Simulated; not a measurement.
# Rh4Al2Ca4, a composed functional: a self-consistent calculation at fixed positions

Program: an electronic-structure code (development build), plane waves with its own PAW datasets. The cell is a known structure type with other elements put in, then strained and with its atoms displaced. It was generated, and needn't be a real material.

## Input

Lengths are in Å, energies in eV and positions fractional. Keys for the starting density, mixing and convergence are left out.

```yaml
crystal:
  lattice:
    - [-0.009801, 5.630639, -0.005018]
    - [4.963785, -2.823831, -0.061627]
    - [1.761094, 0.003719, -7.482829]
  atoms:
    - { symbol: Rh, position: [0.247512, 0.261526, 0.973492] }
    - { symbol: Rh, position: [0.991297, 0.737571, 0.471105] }
    - { symbol: Rh, position: [0.74146, 0.776423, 0.999652] }
    - { symbol: Rh, position: [0.97907, 0.212105, 0.524477] }
    - { symbol: Al, position: [0.163932, 0.003406, 0.727232] }
    - { symbol: Al, position: [0.907478, 0.009027, 0.243622] }
    - { symbol: Ca, position: [0.494495, 0.736196, 0.642896] }
    - { symbol: Ca, position: [0.795745, 0.269082, 0.892141] }
    - { symbol: Ca, position: [0.534848, 0.334819, 0.339161] }
    - { symbol: Ca, position: [0.272202, 0.735862, 0.136878] }
kpoints:
  mp_grid: { grid: [4, 4, 3], shift: [0.5, 0.5, 0.0] }
magnetization:
  spin_polarized: false
scf:
  occupations: { method: fermi_dirac }
  lower_state_search: "off"
hamiltonian:
  pseudopotentials: { kind: paw }
  xc: { exchange: rpbe, correlation: pbe }
basis:
  ecutwfc: 420
```

## Result

- Free energy: -34011.4906 eV per cell, -3401.1491 eV per atom (its zero depends on the PAW datasets)
- Energy extrapolated to zero smearing: -34011.4043 eV per cell
- Valence electrons: 114
- k-points at the start of the run: 24
- Spin: not polarised

Electrons near each atom are the smooth valence density's integral over a sphere (radii in Å: Rh 1.40, Al 1.40, Ca 1.40). The spheres may overlap, only waves up to 11 Å⁻¹ are summed, and the values aren't ionic charges.

| Atom | Electrons |
|---|---|
| Rh 1 | 16.34 |
| Rh 2 | 16.32 |
| Rh 3 | 16.35 |
| Rh 4 | 16.31 |
| Al 5 | 2.28 |
| Al 6 | 2.53 |
| Ca 7 | 8.56 |
| Ca 8 | 8.67 |
| Ca 9 | 8.52 |
| Ca 10 | 8.55 |

Long-wave Fourier components of the smooth valence density, as its integral over the cell times exp(-iG·r), in electrons:

| h k l | d, Å | Re | Im |
|---|---|---|---|
| 0 0 1 | 7.459 | 2.46 | 0.46 |
| 1 -1 0 | 4.868 | 19.3 | 7.30 |
| 1 0 0 | 4.852 | 16.0 | 3.29 |
| 0 1 0 | 4.812 | 0.71 | 1.13 |
| 0 1 1 | 4.579 | 6.11 | 0.76 |
| 1 -1 -1 | 4.322 | 27.6 | 4.20 |
| 1 0 1 | 4.318 | -22.3 | -0.55 |
| 1 -1 1 | 3.869 | -0.06 | 6.57 |
| 1 0 -1 | 3.856 | -12.9 | -3.44 |
| 0 0 2 | 3.730 | 42.3 | 3.85 |
| 0 1 -1 | 3.661 | -5.06 | -4.89 |
| 0 1 2 | 3.368 | 21.9 | -4.83 |
| 1 0 2 | 3.151 | 15.2 | 7.86 |
| 1 -1 -2 | 3.150 | 2.33 | 0.53 |

This state isn't known to be the ground state.
